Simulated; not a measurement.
# Cl8Tb5, PBE: a self-consistent calculation at fixed positions

Program: an electronic-structure code (development build), plane waves with its own PAW datasets. The cell is disordered. It was generated, and needn't be a real material.

## Input

Lengths are in Å, energies in eV and positions fractional. Keys for the starting density, mixing and convergence are left out.

```yaml
crystal:
  lattice:
    - [6.404963, 1.33286, 1.184554]
    - [-1.050917, 8.289182, -0.264704]
    - [-0.082859, -0.5719, 6.389712]
  atoms:
    - { symbol: Cl, position: [0.406752, 0.744167, 0.297322] }
    - { symbol: Cl, position: [0.318342, 0.408077, 0.03795] }
    - { symbol: Tb, position: [0.333912, 0.046742, 0.08393] }
    - { symbol: Tb, position: [0.879879, 0.312392, 0.059671] }
    - { symbol: Cl, position: [0.238954, 0.511232, 0.422027] }
    - { symbol: Cl, position: [0.208706, 0.691528, 0.003658] }
    - { symbol: Tb, position: [0.69767, 0.685687, 0.874277] }
    - { symbol: Tb, position: [0.584242, 0.239373, 0.626768] }
    - { symbol: Cl, position: [0.316107, 0.958403, 0.601725] }
    - { symbol: Cl, position: [0.049972, 0.170688, 0.563587] }
    - { symbol: Cl, position: [0.639847, 0.549888, 0.425524] }
    - { symbol: Cl, position: [0.987864, 0.952104, 0.834185] }
    - { symbol: Tb, position: [0.875188, 0.847676, 0.368189] }
kpoints:
  mp_grid: { grid: [3, 2, 3], shift: [0.5, 0.0, 0.5] }
magnetization:
  spin_polarized: false
scf:
  occupations: { method: fermi_dirac }
  lower_state_search: "off"
hamiltonian:
  pseudopotentials: { kind: paw }
  xc: pbe
basis:
  ecutwfc: 420
```

## Result

- Free energy: -58338.7219 eV per cell, -4487.5940 eV per atom (its zero depends on the PAW datasets)
- Energy extrapolated to zero smearing: -58336.5332 eV per cell
- Valence electrons: 151
- k-points at the start of the run: 10
- Spin: not polarised

Electrons near each atom are the smooth valence density's integral over a sphere (radii in Å: Cl 1.28, Tb 1.40). The spheres may overlap, only waves up to 11 Å⁻¹ are summed, and the values aren't ionic charges.

| Atom | Electrons |
|---|---|
| Cl 1 | 6.35 |
| Cl 2 | 6.24 |
| Tb 3 | 16.77 |
| Tb 4 | 16.77 |
| Cl 5 | 6.25 |
| Cl 6 | 6.27 |
| Tb 7 | 16.78 |
| Tb 8 | 16.77 |
| Cl 9 | 6.30 |
| Cl 10 | 6.24 |
| Cl 11 | 6.26 |
| Cl 12 | 6.25 |
| Tb 13 | 16.76 |

Long-wave Fourier components of the smooth valence density, as its integral over the cell times exp(-iG·r), in electrons:

| h k l | d, Å | Re | Im |
|---|---|---|---|
| 0 1 0 | 8.267 | 9.22 | 0.98 |
| 1 0 0 | 6.549 | -4.32 | 9.55 |
| 0 0 1 | 6.292 | 10.5 | -4.67 |
| 1 1 0 | 5.377 | 1.34 | -10.6 |
| 0 1 -1 | 5.355 | -12.8 | -1.68 |
| 1 0 1 | 4.942 | -7.04 | -15.8 |
| 1 -1 0 | 4.920 | 9.95 | -15.7 |
| 0 1 1 | 4.718 | 3.47 | -2.39 |
| 1 -1 1 | 4.306 | 0.14 | 5.94 |
| 1 0 -1 | 4.218 | 15.9 | 3.05 |
| 1 1 1 | 4.180 | -12.4 | -25.2 |
| 0 2 0 | 4.133 | -18.8 | 1.85 |
| 1 1 -1 | 4.002 | -10.3 | -30.1 |
| 0 2 -1 | 3.682 | -14.1 | 5.36 |

This state isn't known to be the ground state.
